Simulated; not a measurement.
# Mo2Ta2N2, B3LYP5: a self-consistent calculation at fixed positions

Program: an electronic-structure code (development build), plane waves with its own PAW datasets. The cell matches entry 1525430 of the Crystallography Open Database, at 0.992 times its volume per atom.

## Input

Lengths are in Å, energies in eV and positions fractional. Keys for the starting density, mixing and convergence are left out.

```yaml
crystal:
  lattice:
    - [3.073159, 0.0, 0.0]
    - [0.0, 3.073159, 0.0]
    - [0.0, 0.0, 7.780148]
  atoms:
    - { symbol: Mo, position: [0.0, 0.5, 0.9], spin: 2.0 }
    - { symbol: Mo, position: [0.5, 0.0, 0.1], spin: -2.0 }
    - { symbol: Ta, position: [0.0, 0.5, 0.335] }
    - { symbol: Ta, position: [0.5, 0.0, 0.665] }
    - { symbol: "N", position: [0.0, 0.5, 0.617] }
    - { symbol: "N", position: [0.5, 0.0, 0.383] }
kpoints:
  mp_grid: { grid: [4, 4, 1], shift: [0, 0, 0] }
magnetization:
  spin_polarized: true
scf:
  occupations: { method: fermi_dirac }
hamiltonian:
  pseudopotentials: { kind: paw }
  xc: b3lyp5
basis:
  ecutwfc: 420
```

## Result

The hybrid ran on the mesh above. Its free energy and density were then corrected to a 6×6×3 mesh, by adding the change that a BLYP run showed between the two meshes.

- Free energy: -30571.8515 eV per cell, -5095.3086 eV per atom (its zero depends on the PAW datasets)
- Valence electrons: 64
- k-points at the start of the run: 6
- Spin: collinear
- Total spin moment of the cell: about 0.0 μB

Electrons near each atom are the smooth valence density's integral over a sphere (radii in Å: Mo 1.40, Ta 1.40, N 1.02). The spheres may overlap, only waves up to 11 Å⁻¹ are summed, and the values aren't ionic charges. The spin moments are the program's own, from other spheres that don't overlap.

| Atom | Electrons | Spin moment, μB |
|---|---|---|
| Mo 1 | 13.02 | 0.06 |
| Mo 2 | 13.02 | -0.06 |
| Ta 3 | 11.51 | -0.08 |
| Ta 4 | 11.51 | 0.08 |
| N 5 | 5.17 | 0.01 |
| N 6 | 5.17 | -0.01 |

Long-wave Fourier components of the smooth valence density, as its integral over the cell times exp(-iG·r), in electrons:

| h k l | d, Å | Re | Im |
|---|---|---|---|
| 0 0 1 | 7.780 | 1.89 | 0.00 |
| 0 0 2 | 3.890 | -1.30 | 0.00 |
| 0 1 1 | 2.858 | 0.00 | -2.34 |
| 0 1 -1 | 2.858 | 0.00 | 2.34 |
| 1 0 1 | 2.858 | 0.00 | 2.34 |
| 1 0 -1 | 2.858 | 0.00 | -2.34 |
| 0 0 3 | 2.593 | 10.1 | 0.00 |
| 0 1 2 | 2.412 | 0.00 | -14.1 |
| 0 1 -2 | 2.412 | 0.00 | 14.1 |
| 1 0 2 | 2.412 | 0.00 | 14.1 |
| 1 0 -2 | 2.412 | 0.00 | -14.1 |
| 1 1 0 | 2.173 | -22.9 | 0.00 |
| 1 -1 0 | 2.173 | -22.9 | 0.00 |
| 1 1 1 | 2.093 | -0.26 | 0.00 |

This state isn't known to be the ground state.
